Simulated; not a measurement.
# F6YCs2Na, a composed functional: a self-consistent calculation at fixed positions

Program: an electronic-structure code (development build), plane waves with its own PAW datasets. The cell matches entry 1539464 of the Crystallography Open Database, at 1.011 times its volume per atom.

## Input

Lengths are in Å, energies in eV and positions fractional. Keys for the starting density, mixing and convergence are left out.

```yaml
crystal:
  lattice:
    - [0.0, 4.55459643, 4.55459643]
    - [4.55459643, 0.0, 4.55459643]
    - [4.55459643, 4.55459643, 0.0]
  atoms:
    - { symbol: F, position: [0.75, 0.25, 0.25] }
    - { symbol: F, position: [0.25, 0.75, 0.25] }
    - { symbol: F, position: [0.25, 0.75, 0.75] }
    - { symbol: F, position: [0.75, 0.25, 0.75] }
    - { symbol: F, position: [0.25, 0.25, 0.75] }
    - { symbol: F, position: [0.75, 0.75, 0.25] }
    - { symbol: "Y", position: [0.0, 0.0, 0.0] }
    - { symbol: Cs, position: [0.25, 0.25, 0.25] }
    - { symbol: Cs, position: [0.75, 0.75, 0.75] }
    - { symbol: Na, position: [0.5, 0.5, 0.5] }
kpoints:
  mp_grid: { grid: [4, 4, 4], shift: [0.0, 0.0, 0.0] }
magnetization:
  spin_polarized: false
scf:
  occupations: { method: fermi_dirac, width: 0.1217 }
  lower_state_search: "off"
hamiltonian:
  pseudopotentials: { kind: paw }
  xc: { exchange: { b88: 0.13, rpbe: 0.87 }, correlation: lyp }
basis:
  ecutwfc: 420
```

## Result

- Free energy: -21585.6589 eV per cell, -2158.5659 eV per atom (its zero depends on the PAW datasets)
- Energy extrapolated to zero smearing: -21585.6589 eV per cell
- Valence electrons: 80
- k-points at the start of the run: 8
- Spin: not polarised

Electrons near each atom are the smooth valence density's integral over a sphere (radii in Å: F 0.96, Y 1.40, Cs 1.40, Na 1.40). The spheres may overlap, only waves up to 11 Å⁻¹ are summed, and the values aren't ionic charges.

| Atom | Electrons |
|---|---|
| F 1 | 6.71 |
| F 2 | 6.71 |
| F 3 | 6.71 |
| F 4 | 6.71 |
| F 5 | 6.71 |
| F 6 | 6.71 |
| Y 7 | 8.81 |
| Cs 8 | 6.71 |
| Cs 9 | 6.71 |
| Na 10 | 8.46 |

Long-wave Fourier components of the smooth valence density, as its integral over the cell times exp(-iG·r), in electrons:

| h k l | d, Å | Re | Im |
|---|---|---|---|
| 0 0 1 | 5.259 | 0.09 | 0.00 |
| 0 1 0 | 5.259 | 0.09 | 0.00 |
| 1 0 0 | 5.259 | 0.09 | 0.00 |
| 1 1 1 | 5.259 | 0.09 | 0.00 |
| 0 1 1 | 4.555 | 17.2 | 0.00 |
| 1 0 1 | 4.555 | 17.2 | 0.00 |
| 1 1 0 | 4.555 | 17.2 | 0.00 |
| 1 2 1 | 3.221 | 7.84 | 0.00 |
| 2 1 1 | 3.221 | 7.84 | 0.00 |
| 0 1 -1 | 3.221 | 7.84 | 0.00 |
| 1 0 -1 | 3.221 | 7.84 | 0.00 |
| 1 1 2 | 3.221 | 7.84 | 0.00 |
| 1 -1 0 | 3.221 | 7.84 | 0.00 |
| 0 1 2 | 2.747 | -1.67 | 0.00 |

This state isn't known to be the ground state.
